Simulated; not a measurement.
# ZnAgF3, CAM-B3LYP: a self-consistent calculation at fixed positions

Program: an electronic-structure code (development build), plane waves with its own PAW datasets. The cell is strained, with displaced atoms. It was generated, and needn't be a real material.

## Input

Lengths are in Å, energies in eV and positions fractional. Keys for the starting density, mixing and convergence are left out.

```yaml
crystal:
  lattice:
    - [3.752385, 0.010194, 0.063288]
    - [0.010194, 3.883697, 0.035638]
    - [0.063288, 0.035638, 3.810221]
  atoms:
    - { symbol: Zn, position: [0.471875, 0.427339, 0.450898] }
    - { symbol: Ag, position: [0.99182, 0.011131, 0.948324] }
    - { symbol: F, position: [0.479513, 0.420992, 0.960378] }
    - { symbol: F, position: [0.983529, 0.465185, 0.499829] }
    - { symbol: F, position: [0.502075, 0.99087, 0.510809] }
kpoints:
  mp_grid: { grid: [4, 3, 3], shift: [0, 0, 0] }
magnetization:
  spin_polarized: false
scf:
  occupations: { method: fermi_dirac }
hamiltonian:
  pseudopotentials: { kind: paw }
  xc: cam_b3lyp
basis:
  ecutwfc: 420
```

## Result

The hybrid ran on the mesh above. Its free energy and density were then corrected to a 5×5×5 mesh, by adding the change that a BLYP run showed between the two meshes.

- Free energy: -13369.8320 eV per cell, -2673.9664 eV per atom (its zero depends on the PAW datasets)
- Valence electrons: 52
- k-points at the start of the run: 19
- Spin: not polarised

Electrons near each atom are the smooth valence density's integral over a sphere (radii in Å: Zn 1.40, Ag 1.40, F 0.96). The spheres may overlap, only waves up to 11 Å⁻¹ are summed, and the values aren't ionic charges.

| Atom | Electrons |
|---|---|
| Zn 1 | 12.99 |
| Ag 2 | 17.81 |
| F 3 | 6.81 |
| F 4 | 6.82 |
| F 5 | 6.85 |

Long-wave Fourier components of the smooth valence density, as its integral over the cell times exp(-iG·r), in electrons:

| h k l | d, Å | Re | Im |
|---|---|---|---|
| 0 1 0 | 3.883 | 0.97 | -9.05 |
| 0 0 1 | 3.808 | -1.36 | 3.71 |
| 1 0 0 | 3.751 | -0.74 | -0.96 |
| 0 1 1 | 2.744 | 13.3 | 6.20 |
| 1 0 1 | 2.718 | 13.2 | 5.18 |
| 1 1 0 | 2.704 | 12.3 | 5.67 |
| 0 1 -1 | 2.694 | 13.6 | -4.14 |
| 1 -1 0 | 2.691 | 13.8 | -1.68 |
| 1 0 -1 | 2.629 | 13.8 | -3.76 |
| 1 1 1 | 2.244 | 16.9 | 1.98 |
| 1 -1 1 | 2.209 | 14.9 | 2.32 |
| 1 -1 -1 | 2.186 | 15.9 | -1.11 |
| 1 1 -1 | 2.167 | 14.9 | -1.93 |
| 0 2 0 | 1.942 | 21.5 | 9.27 |

This state isn't known to be the ground state.
